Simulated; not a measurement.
# Rh3B2Sm, PBE: a self-consistent calculation at fixed positions

Program: an electronic-structure code (development build), plane waves with its own PAW datasets. The cell is a known structure type with other elements put in, at an estimated volume. It was generated, and needn't be a real material.

## Input

Lengths are in Å, energies in eV and positions fractional. Keys for the starting density, mixing and convergence are left out.

```yaml
crystal:
  lattice:
    - [5.51233808, 0.0, 0.0]
    - [-2.75616853, 4.77382605, 0.0]
    - [0.0, 0.0, 3.1038397]
  atoms:
    - { symbol: Rh, position: [0.0, 0.5, 0.5], spin: -5.0 }
    - { symbol: Rh, position: [0.5, 0.0, 0.5], spin: 5.0 }
    - { symbol: Rh, position: [0.5, 0.5, 0.5], spin: 5.0 }
    - { symbol: B, position: [0.3333, 0.6667, 0.0] }
    - { symbol: B, position: [0.6666, 0.3333, 0.0] }
    - { symbol: Sm, position: [0.0, 0.0, 0.0], spin: -6.01 }
kpoints:
  mp_grid: { grid: [4, 4, 6], shift: [0.0, 0.0, 0.5] }
magnetization:
  spin_polarized: true
scf:
  occupations: { method: fermi_dirac }
  lower_state_search: "off"
hamiltonian:
  pseudopotentials: { kind: paw }
  xc: pbe
basis:
  ecutwfc: 420
```

## Result

- Free energy: -27768.8951 eV per cell, -4628.1492 eV per atom (its zero depends on the PAW datasets)
- Valence electrons: 73
- Spin: collinear
- Total spin moment of the cell: about -5.7 μB

Electrons near each atom are the smooth valence density's integral over a sphere (radii in Å: Rh 1.40, B 1.15, Sm 1.40). The spheres may overlap, only waves up to 11 Å⁻¹ are summed, and the values aren't ionic charges. The spin moments are the program's own, from other spheres that don't overlap.

| Atom | Electrons | Spin moment, μB |
|---|---|---|
| Rh 1 | 16.56 | 0.02 |
| Rh 2 | 16.56 | 0.02 |
| Rh 3 | 16.56 | 0.02 |
| B 4 | 2.95 | 0.00 |
| B 5 | 2.95 | 0.00 |
| Sm 6 | 13.83 | -5.53 |

Long-wave Fourier components of the smooth valence density, as its integral over the cell times exp(-iG·r), in electrons:

| h k l | d, Å | Re | Im |
|---|---|---|---|
| 0 1 0 | 4.774 | -4.03 | 0.00 |
| 1 0 0 | 4.774 | -4.03 | 0.00 |
| 1 -1 0 | 4.774 | -4.03 | 0.00 |
| 0 0 1 | 3.104 | -21.1 | 0.00 |
| 1 1 0 | 2.756 | 0.22 | 0.00 |
| 1 -2 0 | 2.756 | 0.22 | 0.00 |
| 2 -1 0 | 2.756 | 0.22 | 0.00 |
| 0 1 1 | 2.602 | 15.8 | 0.00 |
| 0 1 -1 | 2.602 | 15.8 | 0.00 |
| 1 0 1 | 2.602 | 15.8 | 0.00 |
| 1 0 -1 | 2.602 | 15.8 | 0.00 |
| 1 -1 1 | 2.602 | 15.8 | 0.00 |
| 1 -1 -1 | 2.602 | 15.8 | 0.00 |
| 0 2 0 | 2.387 | 31.2 | 0.00 |

This state isn't known to be the ground state. An open f shell has many self-consistent states, and a run often ends in a higher one.
